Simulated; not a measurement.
# I6Y2, PBEsol: a self-consistent calculation at fixed positions

Program: an electronic-structure code (development build), plane waves with its own PAW datasets. The cell is strained, with displaced atoms. It was generated, and needn't be a real material. It carries a charge of +1 e.

## Input

Lengths are in Å, energies in eV and positions fractional. Keys for the starting density, mixing and convergence are left out.

```yaml
crystal:
  lattice:
    - [7.26253, 0.159733, 0.161106]
    - [-3.492932, 6.288485, -0.206409]
    - [-3.435376, 1.90781, 6.684377]
  atoms:
    - { symbol: I, position: [0.078286, 0.577027, 0.257809], spin: 0.125 }
    - { symbol: I, position: [0.410945, 0.259656, 0.248769], spin: 0.125 }
    - { symbol: I, position: [0.742186, 0.93414, 0.249892], spin: 0.125 }
    - { symbol: I, position: [0.928622, 0.411515, 0.757159], spin: 0.125 }
    - { symbol: I, position: [0.58085, 0.741382, 0.750778], spin: 0.125 }
    - { symbol: I, position: [0.249769, 0.051468, 0.73979], spin: 0.125 }
    - { symbol: "Y", position: [0.182762, 0.834414, 0.491835], spin: 0.125 }
    - { symbol: "Y", position: [0.830512, 0.179157, 0.483839], spin: 0.125 }
kpoints:
  mp_grid: { grid: [3, 3, 3], shift: [0.0, 0.5, 0.0] }
magnetization:
  spin_polarized: true
scf:
  occupations: { method: fermi_dirac, width: 0.0277 }
hamiltonian:
  pseudopotentials: { kind: paw }
  xc: pbesol
basis:
  ecutwfc: 420
total_charge: 1.0
```

## Result

- Free energy: -52199.4040 eV per cell, -6524.9255 eV per atom (its zero depends on the PAW datasets)
- Energy extrapolated to zero smearing: -52199.3927 eV per cell
- Valence electrons: 123
- k-points at the start of the run: 14
- Spin: collinear, with every site's spin moment under 0.01 μB

Electrons near each atom are the smooth valence density's integral over a sphere (radii in Å: I 1.40, Y 1.40). The spheres may overlap, only waves up to 11 Å⁻¹ are summed, and the values aren't ionic charges.

| Atom | Electrons |
|---|---|
| I 1 | 15.15 |
| I 2 | 15.05 |
| I 3 | 15.10 |
| I 4 | 15.06 |
| I 5 | 15.02 |
| I 6 | 15.10 |
| Y 7 | 8.91 |
| Y 8 | 8.87 |

Long-wave Fourier components of the smooth valence density, as the integral over the cell of the density times exp(-iG·r), in electrons:

| h k l | d, Å | Re | Im |
|---|---|---|---|
| 0 0 1 | 6.798 | -18.9 | -1.39 |
| 1 0 0 | 6.163 | 7.99 | -1.57 |
| 0 1 0 | 6.144 | 8.35 | -0.03 |
| 1 -1 -1 | 5.821 | 7.59 | 1.40 |
| 1 -1 0 | 5.429 | -12.5 | 1.88 |
| 1 0 -1 | 5.389 | -8.92 | 1.79 |
| 0 1 1 | 5.299 | -12.8 | 0.32 |
| 0 1 -1 | 4.060 | -3.16 | -0.54 |
| 1 0 1 | 4.032 | -4.96 | 1.69 |
| 1 -1 -2 | 3.824 | -2.61 | 2.14 |
| 1 1 0 | 3.734 | -20.1 | -2.15 |
| 2 -1 -1 | 3.626 | -13.9 | -1.56 |
| 1 -2 -1 | 3.590 | -32.0 | 1.54 |
| 1 -1 1 | 3.500 | 8.62 | 0.38 |

This state isn't known to be the ground state.
